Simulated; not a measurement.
# SiS3, r2SCAN: a self-consistent calculation at fixed positions

Program: an electronic-structure code (development build), plane waves with its own PAW datasets. The system is an isolated atom, molecule or cluster in a periodic box.

## Input

Lengths are in Å, energies in eV and positions fractional. Keys for the starting density, mixing and convergence are left out.

```yaml
crystal:
  lattice:
    - [12.419611, 0.0, 0.0]
    - [0.0, 13.226327, 0.0]
    - [0.0, 0.0, 12.657436]
  atoms:
    - { symbol: Si, position: [0.518560465, 0.516549843, 0.545297907] }
    - { symbol: S, position: [0.420591813, 0.605061442, 0.528722778] }
    - { symbol: S, position: [0.579408187, 0.482372667, 0.412689158] }
    - { symbol: S, position: [0.446409774, 0.394938558, 0.587310842] }
kpoints:
  mp_grid: { grid: [1, 1, 1], shift: [0.0, 0.0, 0.0] }
magnetization:
  spin_polarized: false
scf:
  occupations: { method: fermi_dirac }
  lower_state_search: "off"
hamiltonian:
  pseudopotentials: { kind: paw }
  xc: r2scan
basis:
  ecutwfc: 500
```

## Result

- Free energy: -3351.3820 eV per cell, -837.8455 eV per atom (its zero depends on the PAW datasets)
- Energy extrapolated to zero smearing: -3351.3042 eV per cell
- Valence electrons: 22
- k-points at the start of the run: 1
- Spin: not polarised

Electrons near each atom are the smooth valence density's integral over a sphere (radii in Å: Si 1.40, S 1.32). The spheres may overlap, only waves up to 11 Å⁻¹ are summed, and the values aren't ionic charges.

| Atom | Electrons |
|---|---|
| Si 1 | 5.38 |
| S 2 | 5.62 |
| S 3 | 5.36 |
| S 4 | 5.32 |

Long-wave Fourier components of the smooth valence density, as its integral over the cell times exp(-iG·r), in electrons:

| h k l | d, Å | Re | Im |
|---|---|---|---|
| 0 1 0 | 13.226 | -18.4 | -0.29 |
| 0 0 1 | 12.657 | -18.9 | 1.99 |
| 1 0 0 | 12.420 | -19.1 | -1.53 |
| 0 1 1 | 9.145 | 16.6 | -1.31 |
| 0 1 -1 | 9.145 | 15.1 | 0.81 |
| 1 1 0 | 9.054 | 16.8 | 0.98 |
| 1 -1 0 | 9.054 | 15.2 | 0.13 |
| 1 0 1 | 8.865 | 19.2 | -0.42 |
| 1 0 -1 | 8.865 | 13.7 | 3.49 |
| 1 1 1 | 7.364 | -17.7 | 0.13 |
| 1 1 -1 | 7.364 | -11.5 | -1.33 |
| 1 -1 1 | 7.364 | -14.5 | 0.79 |
| 1 -1 -1 | 7.364 | -11.3 | -2.26 |
| 0 2 0 | 6.613 | 10.3 | 0.58 |

This state isn't known to be the ground state.
